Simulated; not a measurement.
# Cu4SnMgNaClO4, r2SCAN: a self-consistent calculation at fixed positions

Program: an electronic-structure code (development build), plane waves with its own PAW datasets. The cell is a stack of two films. It was generated, and needn't be a real material.

## Input

Lengths are in Å, energies in eV and positions fractional. Keys for the starting density, mixing and convergence are left out.

```yaml
crystal:
  lattice:
    - [5.173749, -0.001334, -0.005407]
    - [2.58572, 4.50051, -0.011097]
    - [-0.009008, -0.016147, 8.676773]
  atoms:
    - { symbol: Cu, position: [0.959151, 0.321281, 0.385886] }
    - { symbol: Cu, position: [0.970065, 0.817115, 0.379992] }
    - { symbol: Cu, position: [0.454778, 0.328031, 0.380003] }
    - { symbol: Cu, position: [0.794353, 0.148622, 0.14121] }
    - { symbol: Sn, position: [0.124183, 0.474471, 0.093374] }
    - { symbol: Mg, position: [0.466614, 0.826369, 0.203758] }
    - { symbol: Na, position: [0.300149, 0.791961, 0.828697] }
    - { symbol: Cl, position: [0.629606, 0.12198, 0.574351] }
    - { symbol: O, position: [0.809862, 0.283738, 0.641295] }
    - { symbol: O, position: [0.969401, 0.445594, 0.889845] }
    - { symbol: O, position: [0.809638, 0.777617, 0.640498] }
    - { symbol: O, position: [0.300587, 0.293723, 0.643197] }
kpoints:
  mp_grid: { grid: [4, 4, 2], shift: [0.5, 0.0, 0.0] }
magnetization:
  spin_polarized: false
scf:
  occupations: { method: fermi_dirac }
  lower_state_search: "off"
hamiltonian:
  pseudopotentials: { kind: paw }
  xc: r2scan
basis:
  ecutwfc: 500
```

## Result

- Free energy: -39323.4650 eV per cell, -3276.9554 eV per atom (its zero depends on the PAW datasets)
- Energy extrapolated to zero smearing: -39323.4298 eV per cell
- Valence electrons: 140
- k-points at the start of the run: 16
- Spin: not polarised

Electrons near each atom are the smooth valence density's integral over a sphere (radii in Å: Cu 1.40, Sn 1.40, Mg 1.40, Na 1.40, Cl 1.28, O 0.95). The spheres may overlap, only waves up to 11 Å⁻¹ are summed, and the values aren't ionic charges.

| Atom | Electrons |
|---|---|
| Cu 1 | 18.39 |
| Cu 2 | 18.55 |
| Cu 3 | 19.04 |
| Cu 4 | 18.31 |
| Sn 5 | 12.32 |
| Mg 6 | 8.80 |
| Na 7 | 8.10 |
| Cl 8 | 7.97 |
| O 9 | 5.62 |
| O 10 | 5.52 |
| O 11 | 5.59 |
| O 12 | 5.67 |

Long-wave Fourier components of the smooth valence density, as its integral over the cell times exp(-iG·r), in electrons:

| h k l | d, Å | Re | Im |
|---|---|---|---|
| 0 0 1 | 8.677 | -23.5 | -39.8 |
| 0 1 0 | 4.501 | -6.38 | -25.2 |
| 1 0 0 | 4.487 | 22.6 | 11.7 |
| 1 1 0 | 4.485 | 6.23 | 21.0 |
| 0 0 2 | 4.338 | -5.73 | 11.7 |
| 0 1 -1 | 4.002 | 13.7 | 12.3 |
| 1 1 -1 | 3.990 | -11.3 | -5.31 |
| 0 1 1 | 3.989 | -13.2 | 9.23 |
| 1 0 1 | 3.986 | 7.42 | -15.7 |
| 1 0 -1 | 3.985 | -10.1 | 2.20 |
| 1 1 1 | 3.978 | 14.3 | -23.2 |
| 0 1 -2 | 3.130 | -2.23 | 4.09 |
| 1 1 -2 | 3.124 | -8.60 | 7.61 |
| 1 0 2 | 3.119 | 25.1 | 12.6 |

This state isn't known to be the ground state.
